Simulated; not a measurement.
# NiGa2N2, HSE06: a self-consistent calculation at fixed positions

Program: an electronic-structure code (development build), plane waves with its own PAW datasets. The cell is a known structure type with other elements put in, then strained and with its atoms displaced. It was generated, and needn't be a real material.

## Input

Lengths are in Å, energies in eV and positions fractional. Keys for the starting density, mixing and convergence are left out.

```yaml
crystal:
  lattice:
    - [0.021814, 3.457991, -0.023715]
    - [3.403526, 0.021814, -0.004015]
    - [1.719523, 1.780383, -5.648311]
  atoms:
    - { symbol: Ni, position: [0.993687, 0.001181, 0.004064], spin: 2.0 }
    - { symbol: Ga, position: [0.336081, 0.3609, 0.306863] }
    - { symbol: Ga, position: [0.639279, 0.648456, 0.699291] }
    - { symbol: "N", position: [0.168278, 0.143709, 0.706413] }
    - { symbol: "N", position: [0.841591, 0.86362, 0.288951] }
kpoints:
  mp_grid: { grid: [6, 6, 3], shift: [0, 0, 0] }
magnetization:
  spin_polarized: true
scf:
  occupations: { method: cold, width: 0.0265 }
hamiltonian:
  pseudopotentials: { kind: paw }
  xc: hse06
basis:
  ecutwfc: 420
```

## Result

- Free energy: -14168.6322 eV per cell, -2833.7264 eV per atom (its zero depends on the PAW datasets)
- Energy extrapolated to zero smearing: -14168.6322 eV per cell
- Valence electrons: 54
- k-points at the start of the run: 56
- Spin: collinear
- Total spin moment of the cell: about 0.9 μB

Electrons near each atom are the smooth valence density's integral over a sphere (radii in Å: Ni 1.38, Ga 1.40, N 1.02). The spheres may overlap, only waves up to 11 Å⁻¹ are summed, and the values aren't ionic charges. The spin moments are the program's own, from other spheres that don't overlap.

| Atom | Electrons | Spin moment, μB |
|---|---|---|
| Ni 1 | 18.99 | 0.76 |
| Ga 2 | 11.67 | -0.01 |
| Ga 3 | 11.67 | -0.01 |
| N 4 | 4.89 | 0.05 |
| N 5 | 4.97 | 0.06 |

Long-wave Fourier components of the smooth valence density, as its integral over the cell times exp(-iG·r), in electrons:

| h k l | d, Å | Re | Im |
|---|---|---|---|
| 0 0 1 | 5.634 | 6.57 | -0.30 |
| 1 0 1 | 3.318 | 8.36 | -0.52 |
| 1 0 0 | 3.292 | 6.98 | -0.40 |
| 0 1 1 | 3.260 | 8.22 | -0.01 |
| 0 1 0 | 3.256 | 7.07 | 0.13 |
| 0 0 2 | 2.817 | -6.03 | -0.34 |
| 1 0 2 | 2.562 | 23.2 | 0.48 |
| 1 0 -1 | 2.526 | 22.5 | 2.58 |
| 0 1 2 | 2.525 | 22.9 | -1.84 |
| 0 1 -1 | 2.519 | 22.6 | 0.27 |
| 1 1 1 | 2.441 | 33.6 | 0.32 |
| 1 -1 0 | 2.410 | 33.0 | 2.21 |
| 1 1 2 | 2.249 | 4.76 | -0.26 |
| 1 1 0 | 2.230 | 5.52 | 0.26 |

This state isn't known to be the ground state.
